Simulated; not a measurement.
# GePd2Sc, PBE +U: a self-consistent calculation at fixed positions

Program: an electronic-structure code (development build), plane waves with its own PAW datasets. The cell is a known structure type with other elements put in, then strained and with its atoms displaced. It was generated, and needn't be a real material.

## Input

Lengths are in Å, energies in eV and positions fractional. Keys for the starting density, mixing and convergence are left out.

```yaml
crystal:
  lattice:
    - [-0.024872, 3.153906, 3.103211]
    - [3.198369, -0.061118, 3.139457]
    - [3.103248, 3.095031, 0.034003]
  atoms:
    - { symbol: Ge, position: [0.478343, 0.506012, 0.512289] }
    - { symbol: Pd, position: [0.237254, 0.253203, 0.248642], spin: 1.0 }
    - { symbol: Pd, position: [0.75783, 0.750791, 0.740985], spin: 1.0 }
    - { symbol: Sc, position: [0.988856, 0.991349, 0.995542] }
kpoints:
  mp_grid: { grid: [5, 5, 5], shift: [0.0, 0.0, 0.0] }
magnetization:
  spin_polarized: true
scf:
  occupations: { method: fermi_dirac }
  lower_state_search: "off"
hamiltonian:
  pseudopotentials: { kind: paw }
  xc: pbe
  hubbard:
    projectors: all-electron-ortho-atomic
    sites: [{ species: Pd, l: d, u_eff: 1.61 }]
basis:
  ecutwfc: 420
```

## Result

- Free energy: -20378.4542 eV per cell, -5094.6135 eV per atom (its zero depends on the PAW datasets)
- Energy extrapolated to zero smearing: -20378.4206 eV per cell
- Valence electrons: 61
- k-points at the start of the run: 63
- Spin: collinear, with every site's spin moment under 0.01 μB

Electrons near each atom are the smooth valence density's integral over a sphere (radii in Å: Ge 1.40, Pd 1.40, Sc 1.40). The spheres may overlap, only waves up to 11 Å⁻¹ are summed, and the values aren't ionic charges.

| Atom | Electrons |
|---|---|
| Ge 1 | 13.05 |
| Pd 2 | 17.48 |
| Pd 3 | 17.48 |
| Sc 4 | 9.82 |

Long-wave Fourier components of the smooth valence density, as its integral over the cell times exp(-iG·r), in electrons:

| h k l | d, Å | Re | Im |
|---|---|---|---|
| 0 1 0 | 3.700 | -3.55 | 0.81 |
| 1 0 0 | 3.643 | -1.54 | -0.90 |
| 1 1 1 | 3.607 | -4.31 | 0.86 |
| 0 0 1 | 3.554 | -3.96 | 0.99 |
| 0 1 1 | 3.161 | -7.87 | -1.09 |
| 1 0 1 | 3.153 | -7.79 | 0.07 |
| 1 1 0 | 3.104 | -7.74 | 1.72 |
| 1 -1 0 | 2.276 | 30.3 | 1.95 |
| 1 2 1 | 2.240 | 29.8 | 1.22 |
| 0 1 -1 | 2.212 | 29.5 | -0.34 |
| 2 1 1 | 2.212 | 29.2 | 3.10 |
| 1 1 2 | 2.191 | 29.1 | 1.52 |
| 1 0 -1 | 2.190 | 28.9 | 1.55 |
| 0 2 1 | 1.935 | -2.60 | 1.61 |

This state isn't known to be the ground state.
